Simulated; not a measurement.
# Au4In2Yb2, PBE: a self-consistent calculation at fixed positions

Program: an electronic-structure code (development build), plane waves with its own PAW datasets. The cell is strained, with displaced atoms. It was generated, and needn't be a real material.

## Input

Lengths are in Å, energies in eV and positions fractional. Keys for the starting density, mixing and convergence are left out.

```yaml
crystal:
  lattice:
    - [-3.193855, 6.800556, 3.522537]
    - [3.58662, 0.164738, 3.585827]
    - [3.608676, 3.536348, 0.142681]
  atoms:
    - { symbol: Au, position: [0.136795, 0.369213, 0.241134] }
    - { symbol: Au, position: [0.624785, 0.87887, 0.236127] }
    - { symbol: Au, position: [0.376663, 0.114832, 0.744121] }
    - { symbol: Au, position: [0.868486, 0.602268, 0.77086] }
    - { symbol: In, position: [0.994288, 0.002923, 0.00394] }
    - { symbol: In, position: [0.505915, 0.451054, 0.019669] }
    - { symbol: Yb, position: [0.243643, 0.732902, 0.538624] }
    - { symbol: Yb, position: [0.753697, 0.250231, 0.481235] }
kpoints:
  mp_grid: { grid: [3, 4, 5], shift: [0.5, 0.5, 0.0] }
magnetization:
  spin_polarized: false
scf:
  occupations: { method: fermi_dirac }
  lower_state_search: "off"
hamiltonian:
  pseudopotentials: { kind: paw }
  xc: pbe
basis:
  ecutwfc: 420
```

## Result

- Free energy: -91387.7997 eV per cell, -11423.4750 eV per atom (its zero depends on the PAW datasets)
- Energy extrapolated to zero smearing: -91387.6497 eV per cell
- Valence electrons: 150
- k-points at the start of the run: 30
- Spin: not polarised

Electrons near each atom are the smooth valence density's integral over a sphere (radii in Å: Au 1.40, In 1.40, Yb 1.40). The spheres may overlap, only waves up to 11 Å⁻¹ are summed, and the values aren't ionic charges.

| Atom | Electrons |
|---|---|
| Au 1 | 17.89 |
| Au 2 | 17.89 |
| Au 3 | 17.86 |
| Au 4 | 17.91 |
| In 5 | 11.46 |
| In 6 | 11.50 |
| Yb 7 | 22.11 |
| Yb 8 | 22.11 |

Long-wave Fourier components of the smooth valence density, as its integral over the cell times exp(-iG·r), in electrons:

| h k l | d, Å | Re | Im |
|---|---|---|---|
| 1 0 0 | 7.804 | -0.21 | 0.59 |
| 0 1 1 | 4.349 | -6.05 | -1.60 |
| 1 1 1 | 4.206 | -18.5 | 1.42 |
| 0 1 0 | 4.202 | -1.75 | -4.72 |
| 1 0 1 | 4.160 | 5.95 | 3.55 |
| 0 0 1 | 3.985 | -15.2 | 0.90 |
| 1 -1 0 | 3.946 | -21.0 | -0.92 |
| 2 0 0 | 3.902 | -22.0 | -0.55 |
| 1 1 0 | 3.494 | -0.42 | 2.29 |
| 1 -1 -1 | 3.491 | -0.56 | 3.53 |
| 2 0 1 | 3.421 | -0.37 | -2.40 |
| 2 1 1 | 3.278 | 3.42 | -1.58 |
| 1 0 -1 | 3.147 | -4.96 | 0.89 |
| 2 -1 0 | 3.092 | 2.10 | 1.84 |

This state isn't known to be the ground state.
